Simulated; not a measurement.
# ZrCu2V, a composed functional: a self-consistent calculation at fixed positions

Program: an electronic-structure code (development build), plane waves with its own PAW datasets. The cell is a known structure type with other elements put in, then strained and with its atoms displaced. It was generated, and needn't be a real material.

## Input

Lengths are in Å, energies in eV and positions fractional. Keys for the starting density, mixing and convergence are left out.

```yaml
crystal:
  lattice:
    - [0.000196, 2.925316, 2.9628]
    - [2.916044, 0.030848, 2.932147]
    - [2.950376, 2.928996, -0.003484]
  atoms:
    - { symbol: Zr, position: [0.520844, 0.483203, 0.473906] }
    - { symbol: Cu, position: [0.243634, 0.253258, 0.249772] }
    - { symbol: Cu, position: [0.741112, 0.755597, 0.742418] }
    - { symbol: V, position: [0.988736, 0.020702, 0.998467] }
kpoints:
  mp_grid: { grid: [5, 5, 5], shift: [0.5, 0.5, 0.5] }
magnetization:
  spin_polarized: false
scf:
  occupations: { method: methfessel_paxton, width: 0.2515 }
  lower_state_search: "off"
hamiltonian:
  pseudopotentials: { kind: paw }
  xc: { exchange: r2scan, correlation: pbesol }
basis:
  ecutwfc: 500
```

## Result

- Free energy: -20392.5459 eV per cell, -5098.1365 eV per atom (its zero depends on the PAW datasets)
- Energy extrapolated to zero smearing: -20392.5440 eV per cell
- Valence electrons: 63
- k-points at the start of the run: 63
- Spin: not polarised

Electrons near each atom are the smooth valence density's integral over a sphere (radii in Å: Zr 1.40, Cu 1.40, V 1.40). The spheres may overlap, only waves up to 11 Å⁻¹ are summed, and the values aren't ionic charges.

| Atom | Electrons |
|---|---|
| Zr 1 | 10.67 |
| Cu 2 | 19.27 |
| Cu 3 | 19.28 |
| V 4 | 12.64 |

Long-wave Fourier components of the smooth valence density, as its integral over the cell times exp(-iG·r), in electrons:

| h k l | d, Å | Re | Im |
|---|---|---|---|
| 0 0 1 | 3.401 | 1.64 | -1.07 |
| 1 1 1 | 3.395 | 3.05 | -1.39 |
| 1 0 0 | 3.395 | 2.05 | 1.55 |
| 0 1 0 | 3.348 | 2.47 | -1.91 |
| 1 1 0 | 2.949 | -14.9 | -1.23 |
| 0 1 1 | 2.933 | -15.2 | 0.65 |
| 1 0 1 | 2.912 | -14.8 | -1.24 |
| 1 0 -1 | 2.092 | 32.7 | -0.06 |
| 2 1 1 | 2.082 | 32.6 | 2.32 |
| 1 1 2 | 2.079 | 32.4 | 2.37 |
| 1 2 1 | 2.067 | 32.3 | 0.13 |
| 0 1 -1 | 2.062 | 32.3 | -2.23 |
| 1 -1 0 | 2.054 | 32.0 | 2.16 |
| 2 1 0 | 1.784 | 2.69 | 0.45 |

This state isn't known to be the ground state.
